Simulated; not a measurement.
# YCsNi, PBEsol with spin-orbit coupling: a self-consistent calculation at fixed positions

Program: an electronic-structure code (development build), plane waves with its own PAW datasets. The cell is a known structure type with other elements put in, then strained and with its atoms displaced. It was generated, and needn't be a real material.

## Input

Lengths are in Å, energies in eV and positions fractional. Keys for the starting density, mixing and convergence are left out.

```yaml
crystal:
  lattice:
    - [0.086567, 3.372173, 3.394263]
    - [3.501317, -0.003725, 3.484555]
    - [3.446808, 3.407956, 0.050784]
  atoms:
    - { symbol: "Y", position: [0.50876, 0.495721, 0.506092] }
    - { symbol: Cs, position: [0.004115, 0.020306, 0.989242] }
    - { symbol: Ni, position: [0.240434, 0.228136, 0.248473] }
kpoints:
  mp_grid: { grid: [5, 5, 5], shift: [0.0, 0.5, 0.5] }
magnetization:
  noncollinear: true
  spin_orbit: true
scf:
  occupations: { method: fermi_dirac }
hamiltonian:
  pseudopotentials: { kind: paw_fr }
  xc: pbesol
basis:
  ecutwfc: 420
```

## Result

- Free energy: -15188.7044 eV per cell, -5062.9015 eV per atom (its zero depends on the PAW datasets)
- Energy extrapolated to zero smearing: -15188.6671 eV per cell
- Valence electrons: 38
- k-points at the start of the run: 63
- Spin: spinor wavefunctions, with every site's spin moment under 0.01 μB

Electrons near each atom are the smooth valence density's integral over a sphere (radii in Å: Y 1.40, Cs 1.40, Ni 1.38). The spheres may overlap, only waves up to 11 Å⁻¹ are summed, and the values aren't ionic charges.

| Atom | Electrons |
|---|---|
| Y 1 | 8.88 |
| Cs 2 | 6.79 |
| Ni 3 | 17.59 |

Long-wave Fourier components of the smooth valence density, as its integral over the cell times exp(-iG·r), in electrons:

| h k l | d, Å | Re | Im |
|---|---|---|---|
| 0 1 0 | 3.996 | -0.16 | -15.9 |
| 1 1 1 | 3.990 | -5.39 | 15.0 |
| 0 0 1 | 3.913 | -2.07 | -14.6 |
| 1 0 0 | 3.858 | -1.28 | -14.9 |
| 0 1 1 | 3.429 | -4.66 | -2.40 |
| 1 1 0 | 3.412 | -4.61 | -3.56 |
| 1 0 1 | 3.392 | -4.87 | -1.42 |
| 1 2 1 | 2.470 | 17.3 | 3.58 |
| 1 1 2 | 2.423 | 17.4 | 2.15 |
| 0 1 -1 | 2.420 | 17.5 | 1.46 |
| 1 -1 0 | 2.400 | 17.4 | -1.07 |
| 2 1 1 | 2.391 | 17.0 | 2.51 |
| 1 0 -1 | 2.370 | 17.2 | 0.40 |
| 1 2 2 | 2.092 | 1.49 | -9.98 |

This state isn't known to be the ground state.
